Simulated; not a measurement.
# Ga2Cu2Se3, r2SCANh: a self-consistent calculation at fixed positions

Program: an electronic-structure code (development build), plane waves with its own PAW datasets. The cell is a crystal's, with a point defect. It was generated, and needn't be a real material.

## Input

Lengths are in Å, energies in eV and positions fractional. Keys for the starting density, mixing and convergence are left out.

```yaml
crystal:
  lattice:
    - [3.302733, 5.621514, -0.151914]
    - [3.581942, -5.791274, 0.169685]
    - [2.125499, 0.090355, -5.350177]
  atoms:
    - { symbol: Ga, position: [0.987708, 0.007819, 0.724108] }
    - { symbol: Ga, position: [0.009045, 0.985195, 0.259607] }
    - { symbol: Cu, position: [0.347419, 0.649627, 0.757414] }
    - { symbol: Cu, position: [0.651685, 0.36329, 0.250646] }
    - { symbol: Se, position: [0.273869, 0.074657, 0.887148] }
    - { symbol: Se, position: [0.72798, 0.924504, 0.086253] }
    - { symbol: Se, position: [0.091851, 0.261027, 0.385941] }
kpoints:
  mp_grid: { grid: [2, 2, 2], shift: [0, 0, 0] }
magnetization:
  spin_polarized: false
scf:
  occupations: { method: fermi_dirac }
hamiltonian:
  pseudopotentials: { kind: paw }
  xc: r2scanh
basis:
  ecutwfc: 500
```

## Result

The hybrid ran on the mesh above. Its free energy and density were then corrected to a 4×3×4 mesh, by adding the change that an r2SCAN run showed between the two meshes.

- Free energy: -37266.6692 eV per cell, -5323.8099 eV per atom (its zero depends on the PAW datasets)
- Valence electrons: 112
- k-points at the start of the run: 8
- Spin: not polarised

Electrons near each atom are the smooth valence density's integral over a sphere (radii in Å: Ga 1.40, Cu 1.40, Se 1.40). The spheres may overlap, only waves up to 11 Å⁻¹ are summed, and the values aren't ionic charges.

| Atom | Electrons |
|---|---|
| Ga 1 | 12.85 |
| Ga 2 | 13.02 |
| Cu 3 | 17.81 |
| Cu 4 | 17.81 |
| Se 5 | 15.32 |
| Se 6 | 15.34 |
| Se 7 | 15.58 |

Long-wave Fourier components of the smooth valence density, as its integral over the cell times exp(-iG·r), in electrons:

| h k l | d, Å | Re | Im |
|---|---|---|---|
| 0 1 0 | 5.739 | 25.6 | -12.7 |
| 1 -1 0 | 5.695 | 28.9 | 11.6 |
| 1 0 0 | 5.426 | 10.4 | -7.43 |
| 0 0 1 | 5.349 | 10.3 | -7.44 |
| 0 1 1 | 4.685 | -8.99 | 14.7 |
| 1 0 1 | 4.684 | 22.2 | -1.80 |
| 1 -1 1 | 4.010 | -12.9 | -11.6 |
| 1 -1 -1 | 3.797 | 11.7 | -1.42 |
| 0 1 -1 | 3.429 | 39.2 | 7.25 |
| 1 -2 0 | 3.363 | 53.0 | 6.59 |
| 1 1 1 | 3.339 | -3.66 | 11.5 |
| 1 0 -1 | 3.292 | -45.1 | 11.9 |
| 1 1 0 | 3.197 | 28.8 | -9.62 |
| 2 -1 0 | 3.174 | 34.3 | 6.83 |

This state isn't known to be the ground state.
